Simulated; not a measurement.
# Na4O2As2, a composed functional: a self-consistent calculation at fixed positions

Program: an electronic-structure code (development build), plane waves with its own PAW datasets. The cell is a known structure type with other elements put in, at an estimated volume. It was generated, and needn't be a real material.

## Input

Lengths are in Å, energies in eV and positions fractional. Keys for the starting density, mixing and convergence are left out.

```yaml
crystal:
  lattice:
    - [4.18536, 3.504465, 0.0]
    - [4.18536, -3.504465, 0.0]
    - [0.0, 0.0, -5.323359]
  atoms:
    - { symbol: Na, position: [0.683, 0.963, 0.722] }
    - { symbol: Na, position: [0.317, 0.037, 0.222] }
    - { symbol: Na, position: [0.963, 0.683, 0.278] }
    - { symbol: Na, position: [0.037, 0.317, 0.778] }
    - { symbol: O, position: [0.5052, 0.5052, 0.0] }
    - { symbol: O, position: [0.4948, 0.4948, 0.5] }
    - { symbol: As, position: [0.2158, 0.7842, 0.75] }
    - { symbol: As, position: [0.7842, 0.2158, 0.25] }
kpoints:
  mp_grid: { grid: [4, 4, 4], shift: [0.5, 0.5, 0.0] }
magnetization:
  spin_polarized: false
scf:
  occupations: { method: fermi_dirac }
  lower_state_search: "off"
hamiltonian:
  pseudopotentials: { kind: paw }
  xc:
    exchange: { pbe: { weight: 1.0, kappa: 1.067, mu: 0.1273 } }
    correlation: { pbe: { weight: 1.0, beta: 0.0636 } }
basis:
  ecutwfc: 420
```

## Result

- Free energy: -16639.7370 eV per cell, -2079.9671 eV per atom (its zero depends on the PAW datasets)
- Energy extrapolated to zero smearing: -16639.6598 eV per cell
- Valence electrons: 78
- k-points at the start of the run: 18
- Spin: not polarised

Electrons near each atom are the smooth valence density's integral over a sphere (radii in Å: Na 1.40, O 0.95, As 1.40). The spheres may overlap, only waves up to 11 Å⁻¹ are summed, and the values aren't ionic charges.

| Atom | Electrons |
|---|---|
| Na 1 | 8.29 |
| Na 2 | 8.29 |
| Na 3 | 8.29 |
| Na 4 | 8.29 |
| O 5 | 5.29 |
| O 6 | 5.29 |
| As 7 | 13.81 |
| As 8 | 13.81 |

Long-wave Fourier components of the smooth valence density, as its integral over the cell times exp(-iG·r), in electrons:

| h k l | d, Å | Re | Im |
|---|---|---|---|
| 0 1 0 | 5.374 | 3.39 | 0.00 |
| 1 0 0 | 5.374 | 3.39 | 0.00 |
| 1 1 0 | 4.185 | 16.1 | 0.00 |
| 0 1 1 | 3.782 | -12.7 | -2.55 |
| 0 1 -1 | 3.782 | 12.7 | -2.55 |
| 1 0 1 | 3.782 | 12.7 | -2.55 |
| 1 0 -1 | 3.782 | -12.7 | -2.55 |
| 1 -1 0 | 3.505 | -15.5 | 0.00 |
| 1 1 1 | 3.290 | 0.00 | -4.46 |
| 1 1 -1 | 3.290 | 0.00 | -4.46 |
| 1 -1 1 | 2.927 | -16.8 | 0.00 |
| 1 -1 -1 | 2.927 | 16.8 | 0.00 |
| 0 2 0 | 2.687 | -5.74 | 0.00 |
| 2 0 0 | 2.687 | -5.74 | 0.00 |

This state isn't known to be the ground state.
